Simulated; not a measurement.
# Nb4O5FK, PBE: a self-consistent calculation at fixed positions

Program: an electronic-structure code (development build), plane waves with its own PAW datasets. The cell is disordered. It was generated, and needn't be a real material.

## Input

Lengths are in Å, energies in eV and positions fractional. Keys for the starting density, mixing and convergence are left out.

```yaml
crystal:
  lattice:
    - [4.70283, 0.333878, -0.677374]
    - [1.107867, 5.704249, -0.233151]
    - [0.431981, -0.298098, 5.613094]
  atoms:
    - { symbol: Nb, position: [0.668508, 0.418609, 0.231355] }
    - { symbol: Nb, position: [0.834869, 0.002285, 0.486758] }
    - { symbol: O, position: [0.203186, 0.004533, 0.255245] }
    - { symbol: Nb, position: [0.63209, 0.855645, 0.032858] }
    - { symbol: Nb, position: [0.419876, 0.778096, 0.565269] }
    - { symbol: F, position: [0.316644, 0.3296, 0.99969] }
    - { symbol: O, position: [0.021823, 0.735139, 0.765536] }
    - { symbol: O, position: [0.887441, 0.118923, 0.994779] }
    - { symbol: O, position: [0.693978, 0.31393, 0.805462] }
    - { symbol: O, position: [0.155464, 0.027118, 0.827518] }
    - { symbol: K, position: [0.226155, 0.33084, 0.568702] }
kpoints:
  mp_grid: { grid: [4, 3, 3], shift: [0.5, 0.0, 0.0] }
magnetization:
  spin_polarized: false
scf:
  occupations: { method: fermi_dirac }
  lower_state_search: "off"
hamiltonian:
  pseudopotentials: { kind: paw }
  xc: pbe
basis:
  ecutwfc: 420
```

## Result

- Free energy: -23377.6081 eV per cell, -2125.2371 eV per atom (its zero depends on the PAW datasets)
- Energy extrapolated to zero smearing: -23377.4638 eV per cell
- Valence electrons: 98
- k-points at the start of the run: 18
- Spin: not polarised

Electrons near each atom are the smooth valence density's integral over a sphere (radii in Å: Nb 1.40, O 0.95, F 0.96, K 1.40). The spheres may overlap, only waves up to 11 Å⁻¹ are summed, and the values aren't ionic charges.

| Atom | Electrons |
|---|---|
| Nb 1 | 11.30 |
| Nb 2 | 11.40 |
| O 3 | 5.54 |
| Nb 4 | 11.15 |
| Nb 5 | 11.48 |
| F 6 | 6.66 |
| O 7 | 5.53 |
| O 8 | 5.59 |
| O 9 | 5.49 |
| O 10 | 5.59 |
| K 11 | 8.15 |

Long-wave Fourier components of the smooth valence density, as the integral over the cell of the density times exp(-iG·r), in electrons:

| h k l | d, Å | Re | Im |
|---|---|---|---|
| 0 0 1 | 5.613 | 1.38 | 4.04 |
| 0 1 0 | 5.601 | 15.1 | -3.19 |
| 1 0 0 | 4.590 | -4.40 | 4.61 |
| 1 1 0 | 4.109 | 10.0 | -3.89 |
| 0 1 -1 | 4.092 | 2.85 | -8.91 |
| 0 1 1 | 3.849 | -4.61 | -4.90 |
| 1 0 -1 | 3.646 | -9.85 | -0.80 |
| 1 1 -1 | 3.469 | 2.10 | 1.74 |
| 1 0 1 | 3.467 | 6.11 | 12.1 |
| 1 1 1 | 3.181 | -10.7 | -0.83 |
| 1 -1 0 | 3.171 | 10.8 | 4.65 |
| 0 0 2 | 2.807 | 8.51 | -3.58 |
| 0 2 0 | 2.800 | -1.90 | 18.3 |
| 1 -1 -1 | 2.762 | 6.09 | -2.03 |

This state isn't known to be the ground state.
